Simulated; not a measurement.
# Zn2P2Yb, PBE: a self-consistent calculation at fixed positions

Program: an electronic-structure code (development build), plane waves with its own PAW datasets. The cell matches entry 8103564 of the Crystallography Open Database, at 0.989 times its volume per atom.

## Input

Lengths are in Å, energies in eV and positions fractional. Keys for the starting density, mixing and convergence are left out.

```yaml
crystal:
  lattice:
    - [2.010285, 3.481914, 0.0]
    - [-2.010285, 3.481914, 0.0]
    - [0.0, 0.0, 6.719883]
  atoms:
    - { symbol: Zn, position: [0.3333, 0.3334, 0.634] }
    - { symbol: Zn, position: [0.6667, 0.6666, 0.366] }
    - { symbol: P, position: [0.3333, 0.3334, 0.2589] }
    - { symbol: P, position: [0.6667, 0.6666, 0.7411] }
    - { symbol: Yb, position: [0.0, 0.0, 0.0] }
kpoints:
  mp_grid: { grid: [5, 5, 3], shift: [0.0, 0.0, 0.0] }
magnetization:
  spin_polarized: false
scf:
  occupations: { method: fermi_dirac }
  lower_state_search: "off"
hamiltonian:
  pseudopotentials: { kind: paw }
  xc: pbe
basis:
  ecutwfc: 420
```

## Result

- Free energy: -21948.0150 eV per cell, -4389.6030 eV per atom (its zero depends on the PAW datasets)
- Energy extrapolated to zero smearing: -21947.9699 eV per cell
- Valence electrons: 58
- k-points at the start of the run: 24
- Spin: not polarised

Electrons near each atom are the smooth valence density's integral over a sphere (radii in Å: Zn 1.40, P 1.39, Yb 1.40). The spheres may overlap, only waves up to 11 Å⁻¹ are summed, and the values aren't ionic charges.

| Atom | Electrons |
|---|---|
| Zn 1 | 11.36 |
| Zn 2 | 11.36 |
| P 3 | 4.69 |
| P 4 | 4.69 |
| Yb 5 | 22.05 |

Long-wave Fourier components of the smooth valence density, as its integral over the cell times exp(-iG·r), in electrons:

| h k l | d, Å | Re | Im |
|---|---|---|---|
| 0 0 1 | 6.720 | 6.74 | 0.00 |
| 0 1 0 | 3.482 | 6.32 | 0.00 |
| 1 1 0 | 3.482 | 6.34 | 0.00 |
| 1 0 0 | 3.482 | 6.34 | 0.00 |
| 0 0 2 | 3.360 | 11.0 | 0.00 |
| 0 1 1 | 3.092 | 30.2 | 0.00 |
| 0 1 -1 | 3.092 | 14.8 | 0.00 |
| 1 0 1 | 3.091 | 30.2 | 0.00 |
| 1 0 -1 | 3.091 | 14.8 | 0.00 |
| 1 1 1 | 3.091 | 14.8 | 0.00 |
| 1 1 -1 | 3.091 | 30.2 | 0.00 |
| 0 1 2 | 2.418 | 3.50 | 0.00 |
| 0 1 -2 | 2.418 | 28.5 | 0.00 |
| 1 0 2 | 2.418 | 3.50 | 0.00 |

This state isn't known to be the ground state.
